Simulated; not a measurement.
# Ca10F6, r2SCAN: a self-consistent calculation at fixed positions

Program: an electronic-structure code (development build), plane waves with its own PAW datasets. The cell is a known structure type with other elements put in, then strained and with its atoms displaced. It was generated, and needn't be a real material.

## Input

Lengths are in Å, energies in eV and positions fractional. Keys for the starting density, mixing and convergence are left out.

```yaml
crystal:
  lattice:
    - [-0.068182, 7.455588, 0.041987]
    - [7.464724, -0.068182, 0.010935]
    - [3.688455, 3.656015, -6.672591]
  atoms:
    - { symbol: Ca, position: [0.806611, 0.335484, 0.682452] }
    - { symbol: Ca, position: [0.327447, 0.480929, 0.717147] }
    - { symbol: Ca, position: [0.502131, 0.994005, 0.701444] }
    - { symbol: Ca, position: [0.004174, 0.812756, 0.682743] }
    - { symbol: Ca, position: [0.68464, 0.528161, 0.3055] }
    - { symbol: Ca, position: [0.171663, 0.669777, 0.309107] }
    - { symbol: Ca, position: [0.016349, 0.201592, 0.300396] }
    - { symbol: Ca, position: [0.534156, 0.998283, 0.322991] }
    - { symbol: Ca, position: [0.991419, 0.99688, 0.012365] }
    - { symbol: Ca, position: [0.471558, 0.496918, 0.024826] }
    - { symbol: F, position: [0.245447, 0.269681, 0.518291] }
    - { symbol: F, position: [0.742273, 0.742873, 0.505189] }
    - { symbol: F, position: [0.858457, 0.376826, 0.991948] }
    - { symbol: F, position: [0.364721, 0.12225, 0.998792] }
    - { symbol: F, position: [0.144264, 0.654005, 0.990653] }
    - { symbol: F, position: [0.636454, 0.852195, 0.009276] }
kpoints:
  mp_grid: { grid: [3, 3, 3], shift: [0.5, 0.5, 0.0] }
magnetization:
  spin_polarized: false
scf:
  occupations: { method: fermi_dirac, width: 0.0228 }
  lower_state_search: "off"
hamiltonian:
  pseudopotentials: { kind: paw }
  xc: r2scan
basis:
  ecutwfc: 500
```

## Result

- Free energy: -23077.5830 eV per cell, -1442.3489 eV per atom (its zero depends on the PAW datasets)
- Energy extrapolated to zero smearing: -23077.5665 eV per cell
- Valence electrons: 142
- k-points at the start of the run: 14
- Spin: not polarised

Electrons near each atom are the smooth valence density's integral over a sphere (radii in Å: Ca 1.40, F 0.96). The spheres may overlap, only waves up to 11 Å⁻¹ are summed, and the values aren't ionic charges.

| Atom | Electrons |
|---|---|
| Ca 1 | 8.42 |
| Ca 2 | 8.40 |
| Ca 3 | 8.41 |
| Ca 4 | 8.37 |
| Ca 5 | 8.42 |
| Ca 6 | 8.42 |
| Ca 7 | 8.43 |
| Ca 8 | 8.40 |
| Ca 9 | 8.40 |
| Ca 10 | 8.43 |
| F 11 | 6.63 |
| F 12 | 6.64 |
| F 13 | 6.65 |
| F 14 | 6.66 |
| F 15 | 6.66 |
| F 16 | 6.66 |

Long-wave Fourier components of the smooth valence density, as its integral over the cell times exp(-iG·r), in electrons:

| h k l | d, Å | Re | Im |
|---|---|---|---|
| 0 0 1 | 6.699 | 5.92 | -0.33 |
| 1 0 0 | 6.545 | -0.70 | 0.52 |
| 0 1 0 | 6.529 | -3.36 | 2.26 |
| 0 1 1 | 6.512 | 2.53 | 1.03 |
| 1 0 1 | 6.483 | 1.31 | -4.68 |
| 1 -1 0 | 5.323 | 0.73 | 1.89 |
| 1 1 1 | 5.227 | 2.14 | 1.05 |
| 1 -1 -1 | 4.179 | -6.40 | 2.13 |
| 1 -1 1 | 4.156 | 1.05 | -1.49 |
| 1 1 0 | 4.141 | -5.71 | 1.62 |
| 1 1 2 | 4.101 | -4.09 | -4.19 |
| 1 0 -1 | 3.850 | -2.36 | -1.37 |
| 0 1 -1 | 3.837 | -0.51 | 0.55 |
| 0 1 2 | 3.827 | 0.97 | 1.00 |

This state isn't known to be the ground state.
